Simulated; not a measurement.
# ZrCs2Cl6, PBEsol: a self-consistent calculation at fixed positions

Program: an electronic-structure code (development build), plane waves with its own PAW datasets. The cell is strained, with displaced atoms. It was generated, and needn't be a real material.

## Input

Lengths are in Å, energies in eV and positions fractional. Keys for the starting density, mixing and convergence are left out.

```yaml
crystal:
  lattice:
    - [-0.213246, 5.220467, 5.116592]
    - [4.957947, -0.083939, 4.987285]
    - [5.058727, 5.19194, -0.18472]
  atoms:
    - { symbol: Zr, position: [0.004955, 0.016826, 0.982656] }
    - { symbol: Cs, position: [0.238989, 0.243944, 0.239593] }
    - { symbol: Cs, position: [0.783237, 0.755247, 0.722728] }
    - { symbol: Cl, position: [0.747173, 0.250216, 0.247516] }
    - { symbol: Cl, position: [0.243505, 0.766433, 0.221597] }
    - { symbol: Cl, position: [0.273635, 0.718298, 0.745077] }
    - { symbol: Cl, position: [0.757882, 0.254705, 0.748369] }
    - { symbol: Cl, position: [0.272753, 0.235268, 0.719905] }
    - { symbol: Cl, position: [0.776559, 0.747595, 0.267736] }
kpoints:
  mp_grid: { grid: [3, 3, 3], shift: [0.0, 0.5, 0.5] }
magnetization:
  spin_polarized: false
scf:
  occupations: { method: methfessel_paxton, width: 0.0153 }
  lower_state_search: "off"
hamiltonian:
  pseudopotentials: { kind: paw }
  xc: pbesol
basis:
  ecutwfc: 420
```

## Result

- Free energy: -21682.4286 eV per cell, -2409.1587 eV per atom (its zero depends on the PAW datasets)
- Energy extrapolated to zero smearing: -21682.4286 eV per cell
- Valence electrons: 72
- k-points at the start of the run: 14
- Spin: not polarised

Electrons near each atom are the smooth valence density's integral over a sphere (radii in Å: Zr 1.40, Cs 1.40, Cl 1.28). The spheres may overlap, only waves up to 11 Å⁻¹ are summed, and the values aren't ionic charges.

| Atom | Electrons |
|---|---|
| Zr 1 | 9.77 |
| Cs 2 | 6.68 |
| Cs 3 | 6.68 |
| Cl 4 | 6.18 |
| Cl 5 | 6.21 |
| Cl 6 | 6.15 |
| Cl 7 | 6.19 |
| Cl 8 | 6.19 |
| Cl 9 | 6.19 |

Long-wave Fourier components of the smooth valence density, as the integral over the cell of the density times exp(-iG·r), in electrons:

| h k l | d, Å | Re | Im |
|---|---|---|---|
| 1 0 0 | 6.111 | 11.1 | -0.42 |
| 0 0 1 | 6.067 | 7.91 | 0.96 |
| 0 1 0 | 5.905 | 9.55 | -1.00 |
| 1 1 1 | 5.779 | 10.9 | -0.42 |
| 1 0 1 | 5.247 | 8.16 | -2.68 |
| 1 1 0 | 5.137 | 8.34 | 0.29 |
| 0 1 1 | 5.107 | 8.08 | -1.45 |
| 1 0 -1 | 3.738 | 6.45 | -0.92 |
| 1 -1 0 | 3.701 | 6.54 | -1.03 |
| 0 1 -1 | 3.692 | 6.43 | -0.52 |
| 2 1 1 | 3.649 | 6.66 | 1.05 |
| 1 1 2 | 3.620 | 5.91 | 0.02 |
| 1 2 1 | 3.515 | 6.36 | -2.14 |
| 2 0 1 | 3.178 | 3.34 | -0.06 |

This state isn't known to be the ground state.
